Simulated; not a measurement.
# Sc3OsC4, a composed functional: a self-consistent calculation at fixed positions

Program: an electronic-structure code (development build), plane waves with its own PAW datasets. The cell is strained, with displaced atoms. It was generated, and needn't be a real material.

## Input

Lengths are in Å, energies in eV and positions fractional. Keys for the starting density, mixing and convergence are left out.

```yaml
crystal:
  lattice:
    - [0.070972, 4.632412, -0.075829]
    - [3.208323, 0.052715, -0.005662]
    - [1.650161, 2.447155, -6.417353]
  atoms:
    - { symbol: Sc, position: [0.503135, 0.026127, 0.00988] }
    - { symbol: Sc, position: [0.198041, 0.177628, 0.614269] }
    - { symbol: Sc, position: [0.791168, 0.81521, 0.395391] }
    - { symbol: Os, position: [0.999695, 0.499054, 0.9963] }
    - { symbol: C, position: [0.522275, 0.395281, 0.247947] }
    - { symbol: C, position: [0.219488, 0.366534, 0.250295] }
    - { symbol: C, position: [0.469481, 0.618714, 0.74851] }
    - { symbol: C, position: [0.779404, 0.629225, 0.758314] }
kpoints:
  mp_grid: { grid: [3, 4, 2], shift: [0, 0, 0] }
magnetization:
  spin_polarized: false
scf:
  occupations: { method: fermi_dirac }
hamiltonian:
  pseudopotentials: { kind: paw }
  xc: { preset: r2scan0, exx: 0.269 }
basis:
  ecutwfc: 500
```

## Result

The hybrid ran on the mesh above. Its free energy and density were then corrected to a 4×6×3 mesh, by adding the change that an r2SCAN run showed between the two meshes.

- Free energy: -18822.5331 eV per cell, -2352.8166 eV per atom (its zero depends on the PAW datasets)
- Valence electrons: 65
- k-points at the start of the run: 14
- Spin: not polarised

Electrons near each atom are the smooth valence density's integral over a sphere (radii in Å: Sc 1.40, Os 1.40, C 1.06). The spheres may overlap, only waves up to 11 Å⁻¹ are summed, and the values aren't ionic charges.

| Atom | Electrons |
|---|---|
| Sc 1 | 10.05 |
| Sc 2 | 9.70 |
| Sc 3 | 9.66 |
| Os 4 | 15.05 |
| C 5 | 4.21 |
| C 6 | 4.18 |
| C 7 | 4.10 |
| C 8 | 4.10 |

Long-wave Fourier components of the smooth valence density, as its integral over the cell times exp(-iG·r), in electrons:

| h k l | d, Å | Re | Im |
|---|---|---|---|
| 0 0 1 | 6.374 | 9.07 | 0.18 |
| 1 0 1 | 4.397 | 5.23 | 1.19 |
| 1 0 0 | 4.306 | 3.70 | 0.19 |
| 0 0 2 | 3.187 | 8.81 | -0.39 |
| 1 0 2 | 3.183 | -4.80 | 2.07 |
| 0 1 1 | 3.112 | -6.61 | -1.62 |
| 0 1 0 | 3.108 | -4.55 | -0.92 |
| 1 0 -1 | 3.080 | -3.76 | -1.05 |
| 1 1 1 | 2.676 | 2.11 | 1.41 |
| 1 -1 0 | 2.598 | 2.80 | -0.51 |
| 0 1 2 | 2.563 | -5.47 | -1.81 |
| 0 1 -1 | 2.557 | -6.38 | -1.00 |
| 1 1 2 | 2.486 | -20.6 | 1.12 |
| 1 1 0 | 2.449 | -19.9 | 0.37 |

This state isn't known to be the ground state.
